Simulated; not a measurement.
# Sb2Mg2Sr, r2SCAN: a self-consistent calculation at fixed positions

Program: an electronic-structure code (development build), plane waves with its own PAW datasets. The cell is a crystal's, with a point defect. It was generated, and needn't be a real material.

## Input

Lengths are in Å, energies in eV and positions fractional. Keys for the starting density, mixing and convergence are left out.

```yaml
crystal:
  lattice:
    - [4.870112, -0.18137, 0.01005]
    - [-2.592127, 3.964963, 0.028924]
    - [0.016743, 0.065307, 7.918959]
  atoms:
    - { symbol: Sb, position: [0.411798, 0.677258, 0.603176] }
    - { symbol: Mg, position: [0.637362, 0.331486, 0.40253] }
    - { symbol: Mg, position: [0.341594, 0.645407, 0.268091] }
    - { symbol: Sb, position: [0.615264, 0.373181, 0.7233] }
    - { symbol: Sr, position: [0.076426, 0.054528, 0.986341] }
kpoints:
  mp_grid: { grid: [5, 5, 3], shift: [0.5, 0.0, 0.5] }
magnetization:
  spin_polarized: false
scf:
  occupations: { method: fermi_dirac, width: 0.0228 }
  lower_state_search: "off"
hamiltonian:
  pseudopotentials: { kind: paw }
  xc: r2scan
basis:
  ecutwfc: 500
```

## Result

- Free energy: -20404.3649 eV per cell, -4080.8730 eV per atom (its zero depends on the PAW datasets)
- Energy extrapolated to zero smearing: -20404.3626 eV per cell
- Valence electrons: 60
- k-points at the start of the run: 38
- Spin: not polarised

Electrons near each atom are the smooth valence density's integral over a sphere (radii in Å: Sb 1.40, Mg 1.40, Sr 1.40). The spheres may overlap, only waves up to 11 Å⁻¹ are summed, and the values aren't ionic charges.

| Atom | Electrons |
|---|---|
| Sb 1 | 13.40 |
| Mg 2 | 9.01 |
| Mg 3 | 9.01 |
| Sb 4 | 13.52 |
| Sr 5 | 8.03 |

Long-wave Fourier components of the smooth valence density, as the integral over the cell of the density times exp(-iG·r), in electrons:

| h k l | d, Å | Re | Im |
|---|---|---|---|
| 0 0 1 | 7.918 | -13.3 | 7.87 |
| 1 -1 0 | 4.266 | 0.34 | -0.96 |
| 1 0 0 | 3.977 | -21.5 | -1.97 |
| 0 0 2 | 3.959 | -6.50 | -3.77 |
| 0 1 0 | 3.865 | -15.3 | -0.70 |
| 1 -1 -1 | 3.763 | 1.57 | -6.79 |
| 1 -1 1 | 3.748 | 16.1 | 2.20 |
| 1 0 1 | 3.573 | 11.3 | -8.74 |
| 1 0 -1 | 3.535 | 23.5 | 1.85 |
| 0 1 1 | 3.497 | 17.2 | -5.49 |
| 0 1 -1 | 3.450 | 9.15 | -0.61 |
| 1 -1 -2 | 2.909 | -5.09 | 2.62 |
| 1 -1 2 | 2.895 | 15.3 | 0.11 |
| 1 0 2 | 2.824 | 4.21 | 3.55 |

This state isn't known to be the ground state.
